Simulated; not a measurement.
# IrCe2In8, PBE: a self-consistent calculation at fixed positions

Program: an electronic-structure code (development build), plane waves with its own PAW datasets. The cell is disordered. It was generated, and needn't be a real material.

## Input

Lengths are in Å, energies in eV and positions fractional. Keys for the starting density, mixing and convergence are left out.

```yaml
crystal:
  lattice:
    - [5.934957, 1.013527, -0.864004]
    - [-0.097663, 5.500132, 0.680868]
    - [0.6627, -0.552868, 8.090464]
  atoms:
    - { symbol: Ir, position: [0.382589, 0.232111, 0.799382] }
    - { symbol: Ce, position: [0.016881, 0.652556, 0.872578] }
    - { symbol: Ce, position: [0.146794, 0.115421, 0.124229] }
    - { symbol: In, position: [0.994879, 0.428728, 0.421641] }
    - { symbol: In, position: [0.942227, 0.171956, 0.712459] }
    - { symbol: In, position: [0.898019, 0.932694, 0.423571] }
    - { symbol: In, position: [0.328146, 0.581826, 0.245511] }
    - { symbol: In, position: [0.649152, 0.90729, 0.083505] }
    - { symbol: In, position: [0.575372, 0.424401, 0.534068] }
    - { symbol: In, position: [0.497185, 0.739889, 0.781047] }
    - { symbol: In, position: [0.649943, 0.40675, 0.04445] }
kpoints:
  mp_grid: { grid: [3, 4, 3], shift: [0.5, 0.5, 0.5] }
magnetization:
  spin_polarized: false
scf:
  occupations: { method: fermi_dirac }
  lower_state_search: "off"
hamiltonian:
  pseudopotentials: { kind: paw }
  xc: pbe
basis:
  ecutwfc: 420
```

## Result

- Free energy: -69867.0336 eV per cell, -6351.5485 eV per atom (its zero depends on the PAW datasets)
- Energy extrapolated to zero smearing: -69866.7634 eV per cell
- Valence electrons: 145
- k-points at the start of the run: 18
- Spin: not polarised

Electrons near each atom are the smooth valence density's integral over a sphere (radii in Å: Ir 1.40, Ce 1.40, In 1.40). The spheres may overlap, only waves up to 11 Å⁻¹ are summed, and the values aren't ionic charges.

| Atom | Electrons |
|---|---|
| Ir 1 | 15.86 |
| Ce 2 | 9.44 |
| Ce 3 | 9.43 |
| In 4 | 11.65 |
| In 5 | 11.69 |
| In 6 | 11.54 |
| In 7 | 11.68 |
| In 8 | 11.64 |
| In 9 | 11.62 |
| In 10 | 11.65 |
| In 11 | 11.70 |

Long-wave Fourier components of the smooth valence density, as its integral over the cell times exp(-iG·r), in electrons:

| h k l | d, Å | Re | Im |
|---|---|---|---|
| 0 0 1 | 8.098 | 8.32 | 8.66 |
| 1 0 0 | 6.011 | -5.21 | 5.67 |
| 0 1 0 | 5.484 | -11.3 | -11.6 |
| 1 0 -1 | 5.025 | -18.0 | 4.96 |
| 0 1 1 | 4.681 | 18.3 | 8.13 |
| 1 0 1 | 4.650 | -15.8 | -13.1 |
| 0 1 -1 | 4.413 | -2.78 | 1.50 |
| 1 1 0 | 4.355 | 8.22 | 0.85 |
| 0 0 2 | 4.049 | -5.09 | 4.55 |
| 1 1 -1 | 3.849 | -17.2 | 3.32 |
| 1 1 1 | 3.823 | -5.68 | -7.36 |
| 1 -1 0 | 3.803 | 16.3 | 9.50 |
| 1 -1 -1 | 3.576 | -11.3 | -7.93 |
| 1 0 -2 | 3.492 | -1.91 | 13.5 |

This state isn't known to be the ground state.
